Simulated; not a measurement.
# K4P6, r2SCAN: a self-consistent calculation at fixed positions

Program: an electronic-structure code (development build), plane waves with its own PAW datasets. The cell is a known structure type with other elements put in, at an estimated volume. It was generated, and needn't be a real material.

## Input

Lengths are in Å, energies in eV and positions fractional. Keys for the starting density, mixing and convergence are left out.

```yaml
crystal:
  lattice:
    - [-4.610632, 0.0, 4.308868]
    - [4.610632, 0.0, 4.308868]
    - [0.0, 6.996052, 4.308868]
  atoms:
    - { symbol: K, position: [0.718, 0.282, 0.0] }
    - { symbol: K, position: [0.282, 0.718, 0.0] }
    - { symbol: K, position: [0.75, 0.25, 0.5] }
    - { symbol: K, position: [0.25, 0.75, 0.5] }
    - { symbol: P, position: [0.1333, 0.1333, 0.147] }
    - { symbol: P, position: [0.2803, 0.2803, 0.853] }
    - { symbol: P, position: [0.8667, 0.8667, 0.853] }
    - { symbol: P, position: [0.7197, 0.7197, 0.147] }
    - { symbol: P, position: [0.8519, 0.8519, 0.2962] }
    - { symbol: P, position: [0.1481, 0.1481, 0.7038] }
kpoints:
  mp_grid: { grid: [3, 3, 3], shift: [0.5, 0.5, 0.0] }
magnetization:
  spin_polarized: false
scf:
  occupations: { method: gaussian, width: 0.0336 }
  lower_state_search: "off"
hamiltonian:
  pseudopotentials: { kind: paw }
  xc: r2scan
basis:
  ecutwfc: 500
```

## Result

- Free energy: -10730.1593 eV per cell, -1073.0159 eV per atom (its zero depends on the PAW datasets)
- Energy extrapolated to zero smearing: -10730.1593 eV per cell
- Valence electrons: 66
- k-points at the start of the run: 8
- Spin: not polarised

Electrons near each atom are the smooth valence density's integral over a sphere (radii in Å: K 1.40, P 1.39). The spheres may overlap, only waves up to 11 Å⁻¹ are summed, and the values aren't ionic charges.

| Atom | Electrons |
|---|---|
| K 1 | 7.86 |
| K 2 | 7.86 |
| K 3 | 7.83 |
| K 4 | 7.83 |
| P 5 | 4.97 |
| P 6 | 4.97 |
| P 7 | 4.97 |
| P 8 | 4.97 |
| P 9 | 4.95 |
| P 10 | 4.95 |

Long-wave Fourier components of the smooth valence density, as its integral over the cell times exp(-iG·r), in electrons:

| h k l | d, Å | Re | Im |
|---|---|---|---|
| 0 0 1 | 6.996 | 7.75 | 0.00 |
| 0 1 0 | 5.742 | 5.33 | 0.00 |
| 0 1 1 | 5.742 | 5.33 | 0.00 |
| 1 0 0 | 5.742 | 5.33 | 0.00 |
| 1 0 1 | 5.742 | 5.33 | 0.00 |
| 1 -1 0 | 4.611 | -6.06 | 0.00 |
| 1 1 1 | 4.309 | -4.62 | 0.00 |
| 1 -1 1 | 3.850 | 5.75 | 0.00 |
| 1 -1 -1 | 3.850 | 5.75 | 0.00 |
| 0 1 2 | 3.748 | -6.82 | 0.00 |
| 0 1 -1 | 3.748 | -6.82 | 0.00 |
| 1 0 2 | 3.748 | -6.82 | 0.00 |
| 1 0 -1 | 3.748 | -6.82 | 0.00 |
| 1 1 0 | 3.669 | 16.5 | 0.00 |

This state isn't known to be the ground state.
